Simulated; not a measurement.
# Ga4S6, r2SCAN: a self-consistent calculation at fixed positions

Program: an electronic-structure code (development build), plane waves with its own PAW datasets. The cell is strained, with displaced atoms. It was generated, and needn't be a real material.

## Input

Lengths are in Å, energies in eV and positions fractional. Keys for the starting density, mixing and convergence are left out.

```yaml
crystal:
  lattice:
    - [-0.005538, 6.482635, -0.005143]
    - [5.643809, -3.246127, 0.015683]
    - [3.677019, 0.001685, -5.951075]
  atoms:
    - { symbol: Ga, position: [0.426696, 0.031298, 0.891445] }
    - { symbol: Ga, position: [0.67685, 0.064502, 0.413548] }
    - { symbol: Ga, position: [0.135541, 0.390143, 0.846547] }
    - { symbol: Ga, position: [0.250842, 0.379911, 0.400009] }
    - { symbol: S, position: [0.067193, 0.973776, 0.007951] }
    - { symbol: S, position: [0.887192, 0.905639, 0.533796] }
    - { symbol: S, position: [0.271216, 0.718593, 0.483757] }
    - { symbol: S, position: [0.439728, 0.690327, 0.988798] }
    - { symbol: S, position: [0.790232, 0.341163, 0.985155] }
    - { symbol: S, position: [0.562403, 0.335655, 0.489382] }
kpoints:
  mp_grid: { grid: [4, 4, 3], shift: [0.0, 0.0, 0.5] }
magnetization:
  spin_polarized: false
scf:
  occupations: { method: fermi_dirac }
  lower_state_search: "off"
hamiltonian:
  pseudopotentials: { kind: paw }
  xc: r2scan
basis:
  ecutwfc: 500
```

## Result

- Free energy: -20601.9093 eV per cell, -2060.1909 eV per atom (its zero depends on the PAW datasets)
- Energy extrapolated to zero smearing: -20601.9092 eV per cell
- Valence electrons: 88
- k-points at the start of the run: 26
- Spin: not polarised

Electrons near each atom are the smooth valence density's integral over a sphere (radii in Å: Ga 1.40, S 1.32). The spheres may overlap, only waves up to 11 Å⁻¹ are summed, and the values aren't ionic charges.

| Atom | Electrons |
|---|---|
| Ga 1 | 12.38 |
| Ga 2 | 12.28 |
| Ga 3 | 12.34 |
| Ga 4 | 12.01 |
| S 5 | 5.37 |
| S 6 | 5.37 |
| S 7 | 5.41 |
| S 8 | 5.50 |
| S 9 | 5.34 |
| S 10 | 5.38 |

Long-wave Fourier components of the smooth valence density, as its integral over the cell times exp(-iG·r), in electrons:

| h k l | d, Å | Re | Im |
|---|---|---|---|
| 0 0 1 | 5.960 | -3.38 | 4.76 |
| 1 -1 0 | 5.380 | -9.49 | 17.7 |
| 1 0 0 | 5.369 | -7.84 | -13.4 |
| 0 1 1 | 5.354 | 1.47 | 2.05 |
| 0 1 0 | 4.806 | 5.41 | -16.6 |
| 1 0 1 | 4.741 | 10.2 | -4.39 |
| 1 -1 -1 | 4.740 | -10.1 | -3.33 |
| 1 -1 1 | 3.516 | -3.47 | -12.6 |
| 1 0 -1 | 3.509 | -4.11 | -9.09 |
| 0 1 2 | 3.475 | 24.7 | 1.98 |
| 1 -2 -1 | 3.255 | -4.53 | -22.0 |
| 1 1 1 | 3.250 | 3.11 | -34.1 |
| 2 -1 0 | 3.241 | 22.5 | -1.25 |
| 0 1 -1 | 3.043 | 0.82 | 2.62 |

This state isn't known to be the ground state.
